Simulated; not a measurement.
# MgZnAg2, r2SCAN: a self-consistent calculation at fixed positions

Program: an electronic-structure code (development build), plane waves with its own PAW datasets. The cell is a known structure type with other elements put in, at an estimated volume, with no exact symmetry. It was generated, and needn't be a real material.

## Input

Lengths are in Å, energies in eV and positions fractional. Keys for the starting density, mixing and convergence are left out.

```yaml
crystal:
  lattice:
    - [-0.01064929, 3.26388315, 3.23263673]
    - [3.31400408, -0.04415143, 3.26613887]
    - [3.27199112, 3.25537233, -0.00213848]
  atoms:
    - { symbol: Mg, position: [0.035398, 0.953389, 0.945563] }
    - { symbol: Zn, position: [0.593362, 0.475989, 0.449655] }
    - { symbol: Ag, position: [0.223488, 0.22796, 0.267947] }
    - { symbol: Ag, position: [0.752798, 0.825256, 0.706351] }
kpoints:
  mp_grid: { grid: [5, 5, 5], shift: [0.5, 0.0, 0.0] }
magnetization:
  spin_polarized: false
scf:
  occupations: { method: fermi_dirac }
  lower_state_search: "off"
hamiltonian:
  pseudopotentials: { kind: paw }
  xc: r2scan
basis:
  ecutwfc: 500
```

## Result

- Free energy: -20459.7035 eV per cell, -5114.9259 eV per atom (its zero depends on the PAW datasets)
- Energy extrapolated to zero smearing: -20459.6832 eV per cell
- Valence electrons: 60
- k-points at the start of the run: 63
- Spin: not polarised

Electrons near each atom are the smooth valence density's integral over a sphere (radii in Å: Mg 1.40, Zn 1.40, Ag 1.40). The spheres may overlap, only waves up to 11 Å⁻¹ are summed, and the values aren't ionic charges.

| Atom | Electrons |
|---|---|
| Mg 1 | 9.07 |
| Zn 2 | 11.27 |
| Ag 3 | 18.18 |
| Ag 4 | 18.18 |

Long-wave Fourier components of the smooth valence density, as its integral over the cell times exp(-iG·r), in electrons:

| h k l | d, Å | Re | Im |
|---|---|---|---|
| 0 1 0 | 3.829 | 6.80 | -0.63 |
| 1 0 0 | 3.777 | 2.41 | 3.71 |
| 0 0 1 | 3.765 | -7.22 | -0.77 |
| 1 1 1 | 3.762 | -8.15 | 4.34 |
| 0 1 1 | 3.298 | -12.8 | 10.8 |
| 1 0 1 | 3.281 | -10.6 | -5.62 |
| 1 1 0 | 3.250 | -9.21 | -0.93 |
| 1 -1 0 | 2.345 | 29.9 | -3.19 |
| 1 2 1 | 2.326 | 29.1 | 1.16 |
| 0 1 -1 | 2.322 | 30.3 | -5.78 |
| 1 1 2 | 2.308 | 31.3 | 6.99 |
| 1 0 -1 | 2.304 | 28.6 | -9.00 |
| 2 1 1 | 2.297 | 30.3 | -2.25 |
| 0 2 1 | 2.001 | -8.29 | 2.64 |

This state isn't known to be the ground state.
